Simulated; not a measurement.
# RbBr, PBE: a self-consistent calculation at fixed positions

Program: an electronic-structure code (development build), plane waves with its own PAW datasets. The cell is a known structure type with other elements put in, then strained and with its atoms displaced. It was generated, and needn't be a real material.

## Input

Lengths are in Å, energies in eV and positions fractional. Keys for the starting density, mixing and convergence are left out.

```yaml
crystal:
  lattice:
    - [0.037617, 3.427475, 3.423323]
    - [3.426075, 0.037707, 3.423233]
    - [3.461013, 3.462323, 0.002769]
  atoms:
    - { symbol: Rb, position: [0.918833, 0.980404, 0.068401] }
    - { symbol: Br, position: [0.544593, 0.426643, 0.417909] }
kpoints:
  mp_grid: { grid: [5, 5, 5], shift: [0.0, 0.0, 0.0] }
magnetization:
  spin_polarized: false
scf:
  occupations: { method: methfessel_paxton, width: 0.0123 }
  lower_state_search: "off"
hamiltonian:
  pseudopotentials: { kind: paw }
  xc: pbe
basis:
  ecutwfc: 420
```

## Result

- Free energy: -6053.4926 eV per cell, -3026.7463 eV per atom (its zero depends on the PAW datasets)
- Energy extrapolated to zero smearing: -6053.4926 eV per cell
- Valence electrons: 16
- k-points at the start of the run: 63
- Spin: not polarised

Electrons near each atom are the smooth valence density's integral over a sphere (radii in Å: Rb 1.40, Br 1.40). The spheres may overlap, only waves up to 11 Å⁻¹ are summed, and the values aren't ionic charges.

| Atom | Electrons |
|---|---|
| Rb 1 | 7.52 |
| Br 2 | 6.16 |

Long-wave Fourier components of the smooth valence density, as its integral over the cell times exp(-iG·r), in electrons:

| h k l | d, Å | Re | Im |
|---|---|---|---|
| 1 1 1 | 3.984 | 2.10 | -1.68 |
| 0 0 1 | 3.980 | 1.27 | -4.49 |
| 1 0 0 | 3.926 | 0.68 | 3.88 |
| 0 1 0 | 3.926 | 1.60 | -1.23 |
| 1 0 1 | 3.425 | 8.42 | 1.25 |
| 0 1 1 | 3.424 | 6.67 | 1.59 |
| 1 1 0 | 3.422 | 7.52 | 3.53 |
| 1 1 2 | 2.448 | 3.55 | 0.96 |
| 2 1 1 | 2.422 | 3.79 | 2.63 |
| 1 2 1 | 2.421 | 3.46 | 2.50 |
| 0 1 -1 | 2.420 | 4.21 | 1.46 |
| 1 0 -1 | 2.420 | 2.92 | 1.18 |
| 1 -1 0 | 2.397 | 3.88 | -0.02 |
| 2 1 2 | 2.078 | 1.46 | -0.14 |

This state isn't known to be the ground state.
